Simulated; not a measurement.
# IrBaO3, r2SCAN: a self-consistent calculation at fixed positions

Program: an electronic-structure code (development build), plane waves with its own PAW datasets. The cell matches entry 2002425 of the Crystallography Open Database, at 0.977 times its volume per atom.

## Input

Lengths are in Å, energies in eV and positions fractional. Keys for the starting density, mixing and convergence are left out.

```yaml
crystal:
  lattice:
    - [4.069498, 0.0, 0.0]
    - [0.0, 4.069498, 0.0]
    - [0.0, 0.0, 4.069498]
  atoms:
    - { symbol: Ir, position: [0.0, 0.0, 0.0] }
    - { symbol: Ba, position: [0.5, 0.5, 0.5] }
    - { symbol: O, position: [0.5, 0.0, 0.0] }
    - { symbol: O, position: [0.0, 0.5, 0.0] }
    - { symbol: O, position: [0.0, 0.0, 0.5] }
kpoints:
  mp_grid: { grid: [5, 5, 5], shift: [0.0, 0.0, 0.0] }
magnetization:
  spin_polarized: false
scf:
  occupations: { method: fermi_dirac }
  lower_state_search: "off"
hamiltonian:
  pseudopotentials: { kind: paw }
  xc: r2scan
basis:
  ecutwfc: 500
```

## Result

- Free energy: -19619.6776 eV per cell, -3923.9355 eV per atom (its zero depends on the PAW datasets)
- Energy extrapolated to zero smearing: -19619.6100 eV per cell
- Valence electrons: 45
- k-points at the start of the run: 10
- Spin: not polarised

Electrons near each atom are the smooth valence density's integral over a sphere (radii in Å: Ir 1.40, Ba 1.40, O 0.95). The spheres may overlap, only waves up to 11 Å⁻¹ are summed, and the values aren't ionic charges.

| Atom | Electrons |
|---|---|
| Ir 1 | 16.20 |
| Ba 2 | 7.39 |
| O 3 | 5.72 |
| O 4 | 5.72 |
| O 5 | 5.72 |

Long-wave Fourier components of the smooth valence density, as its integral over the cell times exp(-iG·r), in electrons:

| h k l | d, Å | Re | Im |
|---|---|---|---|
| 0 0 1 | 4.069 | 12.1 | 0.00 |
| 0 1 0 | 4.069 | 12.1 | 0.00 |
| 1 0 0 | 4.069 | 12.1 | 0.00 |
| 0 1 1 | 2.878 | 8.12 | 0.00 |
| 0 1 -1 | 2.878 | 8.12 | 0.00 |
| 1 0 1 | 2.878 | 8.12 | 0.00 |
| 1 0 -1 | 2.878 | 8.12 | 0.00 |
| 1 1 0 | 2.878 | 8.12 | 0.00 |
| 1 -1 0 | 2.878 | 8.12 | 0.00 |
| 1 1 1 | 2.349 | -5.50 | 0.00 |
| 1 1 -1 | 2.349 | -5.50 | 0.00 |
| 1 -1 1 | 2.349 | -5.50 | 0.00 |
| 1 -1 -1 | 2.349 | -5.50 | 0.00 |
| 0 0 2 | 2.035 | 16.1 | 0.00 |

This state isn't known to be the ground state.
